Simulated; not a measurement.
# N4H8MnCl2, a composed functional +U: a self-consistent calculation at fixed positions

Program: an electronic-structure code (development build), plane waves with its own PAW datasets. The cell is disordered. It was generated, and needn't be a real material.

## Input

Lengths are in Å, energies in eV and positions fractional. Keys for the starting density, mixing and convergence are left out.

```yaml
crystal:
  lattice:
    - [6.520835, 1.200214, 0.546923]
    - [0.72734, 5.082971, 0.54573]
    - [-0.125296, 1.138363, 5.380147]
  atoms:
    - { symbol: "N", position: [0.388148, 0.355548, 0.136044] }
    - { symbol: "N", position: [0.056815, 0.766777, 0.998309] }
    - { symbol: "N", position: [0.323333, 0.905469, 0.770214] }
    - { symbol: "N", position: [0.53653, 0.898906, 0.079136] }
    - { symbol: H, position: [0.671905, 0.621428, 0.873795] }
    - { symbol: H, position: [0.541352, 0.460477, 0.706442] }
    - { symbol: H, position: [0.197423, 0.009118, 0.392481] }
    - { symbol: H, position: [0.197737, 0.184532, 0.026065] }
    - { symbol: Mn, position: [0.989635, 0.666182, 0.532698] }
    - { symbol: Cl, position: [0.884092, 0.332831, 0.20477] }
    - { symbol: Cl, position: [0.592696, 0.117719, 0.542968] }
    - { symbol: H, position: [0.031735, 0.153165, 0.767098] }
    - { symbol: H, position: [0.255111, 0.241946, 0.466187] }
    - { symbol: H, position: [0.300649, 0.537917, 0.800123] }
    - { symbol: H, position: [0.788664, 0.004585, 0.104496] }
kpoints:
  mp_grid: { grid: [3, 4, 4], shift: [0.0, 0.0, 0.0] }
magnetization:
  spin_polarized: false
scf:
  occupations: { method: cold, width: 0.2241 }
  lower_state_search: "off"
hamiltonian:
  pseudopotentials: { kind: paw }
  xc: { exchange: pbe, correlation: pbe }
  hubbard:
    projectors: all-electron-ortho-atomic
    sites: [{ species: Mn, l: d, u_eff: 6.15 }]
total_charge: 2
basis:
  ecutwfc: 420
```

## Result

- Free energy: -7688.9333 eV per cell, -512.5956 eV per atom (its zero depends on the PAW datasets)
- Energy extrapolated to zero smearing: -7688.9364 eV per cell
- Valence electrons: 55
- k-points at the start of the run: 26
- Spin: not polarised

Electrons near each atom are the smooth valence density's integral over a sphere (radii in Å: N 1.02, H 0.66, Mn 1.40, Cl 1.28). The spheres may overlap, only waves up to 11 Å⁻¹ are summed, and the values aren't ionic charges.

| Atom | Electrons |
|---|---|
| N 1 | 4.04 |
| N 2 | 4.08 |
| N 3 | 4.06 |
| N 4 | 4.00 |
| H 5 | 0.37 |
| H 6 | 0.37 |
| H 7 | 0.38 |
| H 8 | 0.35 |
| Mn 9 | 13.52 |
| Cl 10 | 5.88 |
| Cl 11 | 5.86 |
| H 12 | 0.39 |
| H 13 | 0.41 |
| H 14 | 0.41 |
| H 15 | 0.37 |

Eigenvalues of the Hubbard occupation matrices (for one spin):

- Mn 9 3d: 0.01 0.02 0.88 0.96 0.96

Long-wave Fourier components of the smooth valence density, as its integral over the cell times exp(-iG·r), in electrons:

| h k l | d, Å | Re | Im |
|---|---|---|---|
| 1 0 0 | 6.293 | 7.36 | -1.02 |
| 0 0 1 | 5.240 | -4.23 | -0.68 |
| 0 1 0 | 4.675 | -0.13 | 6.91 |
| 1 1 0 | 4.479 | -8.19 | 11.0 |
| 0 1 1 | 4.134 | -4.97 | -0.11 |
| 1 0 -1 | 4.034 | -12.5 | -3.53 |
| 1 0 1 | 4.020 | -4.52 | -4.01 |
| 1 1 1 | 3.990 | 5.15 | -9.82 |
| 1 -1 0 | 3.294 | -11.9 | -11.7 |
| 2 0 0 | 3.147 | 14.7 | 2.93 |
| 2 1 0 | 3.095 | -1.05 | 4.46 |
| 1 -1 -1 | 3.090 | 1.32 | 11.4 |
| 0 1 -1 | 3.074 | 10.7 | -6.26 |
| 1 1 -1 | 3.019 | 6.29 | -9.49 |

This state isn't known to be the ground state.
